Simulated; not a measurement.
# Sm2O2Cl2, a composed functional: a self-consistent calculation at fixed positions

Program: an electronic-structure code (development build), plane waves with its own PAW datasets. The cell is strained, with displaced atoms. It was generated, and needn't be a real material.

## Input

Lengths are in Å, energies in eV and positions fractional. Keys for the starting density, mixing and convergence are left out.

```yaml
crystal:
  lattice:
    - [3.920128, -0.002843, 0.029643]
    - [-0.002843, 3.942732, -0.006679]
    - [0.050032, -0.011273, 6.630202]
  atoms:
    - { symbol: Sm, position: [0.007733, 0.490758, 0.186421] }
    - { symbol: Sm, position: [0.473221, 0.97916, 0.830711] }
    - { symbol: O, position: [0.04088, 0.990393, 0.99612] }
    - { symbol: O, position: [0.540515, 0.456807, 0.01829] }
    - { symbol: Cl, position: [0.004368, 0.515153, 0.664009] }
    - { symbol: Cl, position: [0.483446, 0.046892, 0.377963] }
kpoints:
  mp_grid: { grid: [5, 5, 3], shift: [0.5, 0.5, 0.0] }
magnetization:
  spin_polarized: false
scf:
  occupations: { method: fermi_dirac }
  lower_state_search: "off"
hamiltonian:
  pseudopotentials: { kind: paw }
  xc:
    exchange: { pbe: { weight: 1.0, kappa: 0.747, mu: 0.1525 } }
    correlation: lda
basis:
  ecutwfc: 420
```

## Result

- Free energy: -19783.4232 eV per cell, -3297.2372 eV per atom (its zero depends on the PAW datasets)
- Energy extrapolated to zero smearing: -19782.7942 eV per cell
- Valence electrons: 58
- k-points at the start of the run: 38
- Spin: not polarised

Electrons near each atom are the smooth valence density's integral over a sphere (radii in Å: Sm 1.40, O 0.95, Cl 1.28). The spheres may overlap, only waves up to 11 Å⁻¹ are summed, and the values aren't ionic charges.

| Atom | Electrons |
|---|---|
| Sm 1 | 13.79 |
| Sm 2 | 13.93 |
| O 3 | 5.78 |
| O 4 | 5.74 |
| Cl 5 | 6.32 |
| Cl 6 | 6.30 |

Long-wave Fourier components of the smooth valence density, as its integral over the cell times exp(-iG·r), in electrons:

| h k l | d, Å | Re | Im |
|---|---|---|---|
| 0 0 1 | 6.630 | 15.9 | -0.15 |
| 0 1 0 | 3.943 | -0.09 | -1.23 |
| 1 0 0 | 3.920 | 0.14 | -2.97 |
| 1 0 1 | 3.397 | 0.91 | -10.8 |
| 0 1 -1 | 3.394 | 3.35 | -11.6 |
| 0 1 1 | 3.384 | -2.63 | 11.7 |
| 1 0 -1 | 3.352 | -0.94 | 9.45 |
| 0 0 2 | 3.315 | -3.82 | 0.85 |
| 1 -1 0 | 2.782 | -14.3 | -4.41 |
| 1 1 0 | 2.778 | -13.4 | -2.21 |
| 1 -1 1 | 2.577 | 4.40 | -2.88 |
| 1 1 1 | 2.570 | 7.07 | -2.58 |
| 1 1 -1 | 2.554 | 3.18 | -2.15 |
| 1 -1 -1 | 2.553 | 4.01 | -1.69 |

This state isn't known to be the ground state.
